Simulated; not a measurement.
# HoCo, PBE: a self-consistent calculation at fixed positions

Program: an electronic-structure code (development build), plane waves with its own PAW datasets. The cell is a known structure type with other elements put in, then strained and with its atoms displaced. It was generated, and needn't be a real material.

## Input

Lengths are in Å, energies in eV and positions fractional. Keys for the starting density, mixing and convergence are left out.

```yaml
crystal:
  lattice:
    - [3.364003, 0.000895, 0.000404]
    - [0.000895, 3.360781, -0.001754]
    - [0.000404, -0.001754, 3.363076]
  atoms:
    - { symbol: Ho, position: [0.505931, 0.531207, 0.495218] }
    - { symbol: Co, position: [0.015217, 0.985383, 0.019289] }
kpoints:
  mp_grid: { grid: [5, 5, 5], shift: [0.5, 0.5, 0.5] }
magnetization:
  spin_polarized: false
scf:
  occupations: { method: fermi_dirac }
  lower_state_search: "off"
hamiltonian:
  pseudopotentials: { kind: paw }
  xc: pbe
basis:
  ecutwfc: 420
```

## Result

- Free energy: -16442.9440 eV per cell, -8221.4720 eV per atom (its zero depends on the PAW datasets)
- Energy extrapolated to zero smearing: -16442.6005 eV per cell
- Valence electrons: 38
- k-points at the start of the run: 63
- Spin: not polarised

Electrons near each atom are the smooth valence density's integral over a sphere (radii in Å: Ho 1.40, Co 1.39). The spheres may overlap, only waves up to 11 Å⁻¹ are summed, and the values aren't ionic charges.

| Atom | Electrons |
|---|---|
| Ho 1 | 19.09 |
| Co 2 | 16.46 |

Long-wave Fourier components of the smooth valence density, as its integral over the cell times exp(-iG·r), in electrons:

| h k l | d, Å | Re | Im |
|---|---|---|---|
| 1 0 0 | 3.364 | -1.31 | -0.73 |
| 0 0 1 | 3.363 | -1.35 | -2.06 |
| 0 1 0 | 3.361 | -1.04 | 4.09 |
| 1 0 1 | 2.379 | 21.9 | -2.44 |
| 0 1 -1 | 2.378 | 21.7 | -0.20 |
| 1 1 0 | 2.378 | 21.9 | -2.64 |
| 1 0 -1 | 2.378 | 22.2 | -0.47 |
| 1 -1 0 | 2.377 | 21.9 | -0.27 |
| 0 1 1 | 2.376 | 22.0 | -2.18 |
| 1 1 -1 | 1.942 | 0.46 | 3.45 |
| 1 -1 1 | 1.942 | -0.07 | -4.53 |
| 1 1 1 | 1.941 | 0.33 | 0.68 |
| 1 -1 -1 | 1.940 | 0.27 | -1.78 |
| 2 0 0 | 1.682 | 15.3 | -2.09 |

This state isn't known to be the ground state.
